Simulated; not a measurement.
# O7NK2S2, r2SCAN: a self-consistent calculation at fixed positions

Program: an electronic-structure code (development build), plane waves with its own PAW datasets. The cell is a crystal's, with a point defect. It was generated, and needn't be a real material.

## Input

Lengths are in Å, energies in eV and positions fractional. Keys for the starting density, mixing and convergence are left out.

```yaml
crystal:
  lattice:
    - [4.807013, -0.103388, -0.054377]
    - [-0.104166, 5.094324, 0.009267]
    - [-0.074786, 0.01265, 7.315746]
  atoms:
    - { symbol: O, position: [0.691406, 0.054459, 0.994215] }
    - { symbol: O, position: [0.287005, 0.573375, 0.51017] }
    - { symbol: O, position: [0.3756, 0.691513, 0.991518] }
    - { symbol: "N", position: [0.614467, 0.197547, 0.506501] }
    - { symbol: O, position: [0.797132, 0.635837, 0.189383] }
    - { symbol: O, position: [0.792566, 0.66384, 0.804044] }
    - { symbol: O, position: [0.161291, 0.16261, 0.699912] }
    - { symbol: O, position: [0.188718, 0.166141, 0.307784] }
    - { symbol: K, position: [0.169988, 0.224169, 0.999432] }
    - { symbol: K, position: [0.818106, 0.737454, 0.501622] }
    - { symbol: S, position: [0.677094, 0.754254, 0.99786] }
    - { symbol: S, position: [0.304561, 0.248698, 0.499353] }
kpoints:
  mp_grid: { grid: [4, 4, 3], shift: [0.0, 0.0, 0.0] }
magnetization:
  spin_polarized: false
scf:
  occupations: { method: tetrahedron }
  lower_state_search: "off"
hamiltonian:
  pseudopotentials: { kind: paw }
  xc: r2scan
basis:
  ecutwfc: 500
```

## Result

- Free energy: -9251.5400 eV per cell, -770.9617 eV per atom (its zero depends on the PAW datasets)
- Valence electrons: 77
- k-points at the start of the run: 26
- Spin: not polarised

Electrons near each atom are the smooth valence density's integral over a sphere (radii in Å: O 0.95, N 1.02, K 1.40, S 1.32). The spheres may overlap, only waves up to 11 Å⁻¹ are summed, and the values aren't ionic charges.

| Atom | Electrons |
|---|---|
| O 1 | 5.82 |
| O 2 | 5.63 |
| O 3 | 5.88 |
| N 4 | 4.87 |
| O 5 | 5.67 |
| O 6 | 5.69 |
| O 7 | 5.59 |
| O 8 | 5.75 |
| K 9 | 8.03 |
| K 10 | 8.01 |
| S 11 | 8.75 |
| S 12 | 7.99 |

Long-wave Fourier components of the smooth valence density, as its integral over the cell times exp(-iG·r), in electrons:

| h k l | d, Å | Re | Im |
|---|---|---|---|
| 0 0 1 | 7.314 | 1.35 | 1.42 |
| 0 1 0 | 5.091 | -0.41 | 1.12 |
| 1 0 0 | 4.803 | 0.78 | -0.32 |
| 0 1 1 | 4.184 | 3.20 | 5.24 |
| 0 1 -1 | 4.173 | 4.87 | 3.97 |
| 1 0 -1 | 4.055 | -1.46 | 4.60 |
| 1 0 1 | 3.976 | -1.98 | 4.98 |
| 0 0 2 | 3.657 | 21.1 | 0.02 |
| 1 -1 0 | 3.569 | 21.9 | 2.30 |
| 1 1 0 | 3.423 | -20.1 | -3.07 |
| 1 -1 -1 | 3.231 | -0.02 | 8.65 |
| 1 -1 1 | 3.185 | -3.44 | 9.57 |
| 1 1 -1 | 3.116 | -0.19 | -10.1 |
| 1 1 1 | 3.084 | -1.15 | -8.53 |

This state isn't known to be the ground state.
